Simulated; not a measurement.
# F6KWCs2, PBE: a self-consistent calculation at fixed positions

Program: an electronic-structure code (development build), plane waves with its own PAW datasets. The cell is a crystal's, with a point defect. It was generated, and needn't be a real material.

## Input

Lengths are in Å, energies in eV and positions fractional. Keys for the starting density, mixing and convergence are left out.

```yaml
crystal:
  lattice:
    - [-0.006367, 4.371429, 4.451179]
    - [4.380659, -0.000201, 4.445012]
    - [4.361647, 4.34625, 0.018812]
  atoms:
    - { symbol: F, position: [0.791948, 0.217088, 0.197385] }
    - { symbol: F, position: [0.200031, 0.791767, 0.219915] }
    - { symbol: F, position: [0.214639, 0.783591, 0.787527] }
    - { symbol: F, position: [0.783376, 0.211941, 0.80656] }
    - { symbol: F, position: [0.218306, 0.219901, 0.780894] }
    - { symbol: F, position: [0.789664, 0.790041, 0.211271] }
    - { symbol: K, position: [0.471333, 0.492794, 0.52058] }
    - { symbol: W, position: [0.989732, 0.009925, 0.988744] }
    - { symbol: Cs, position: [0.247815, 0.261754, 0.244773] }
    - { symbol: Cs, position: [0.737591, 0.764038, 0.752372] }
kpoints:
  mp_grid: { grid: [4, 4, 4], shift: [0.0, 0.0, 0.0] }
magnetization:
  spin_polarized: false
scf:
  occupations: { method: fermi_dirac }
  lower_state_search: "off"
hamiltonian:
  pseudopotentials: { kind: paw }
  xc: pbe
basis:
  ecutwfc: 420
```

## Result

- Free energy: -28117.2759 eV per cell, -2811.7276 eV per atom (its zero depends on the PAW datasets)
- Energy extrapolated to zero smearing: -28117.1094 eV per cell
- Valence electrons: 83
- k-points at the start of the run: 36
- Spin: not polarised

Electrons near each atom are the smooth valence density's integral over a sphere (radii in Å: F 0.96, K 1.40, W 1.40, Cs 1.40). The spheres may overlap, only waves up to 11 Å⁻¹ are summed, and the values aren't ionic charges.

| Atom | Electrons |
|---|---|
| F 1 | 6.85 |
| F 2 | 6.79 |
| F 3 | 6.82 |
| F 4 | 6.96 |
| F 5 | 6.79 |
| F 6 | 6.81 |
| K 7 | 7.96 |
| W 8 | 14.66 |
| Cs 9 | 6.73 |
| Cs 10 | 6.73 |

Long-wave Fourier components of the smooth valence density, as its integral over the cell times exp(-iG·r), in electrons:

| h k l | d, Å | Re | Im |
|---|---|---|---|
| 1 0 0 | 5.084 | 12.8 | -0.64 |
| 0 1 0 | 5.075 | 12.6 | -1.07 |
| 1 1 1 | 5.074 | 13.5 | -0.12 |
| 0 0 1 | 5.045 | 14.0 | 1.58 |
| 1 1 0 | 4.439 | 19.9 | 2.73 |
| 0 1 1 | 4.374 | 20.3 | -1.49 |
| 1 0 1 | 4.359 | 20.6 | 1.76 |
| 1 2 1 | 3.120 | 10.3 | -0.07 |
| 2 1 1 | 3.119 | 10.6 | 3.11 |
| 1 0 -1 | 3.111 | 10.3 | 4.45 |
| 0 1 -1 | 3.101 | 10.4 | -1.36 |
| 1 -1 0 | 3.097 | 10.5 | 2.08 |
| 1 1 2 | 3.079 | 11.1 | 1.22 |
| 2 2 1 | 2.673 | 0.84 | -0.40 |

This state isn't known to be the ground state.
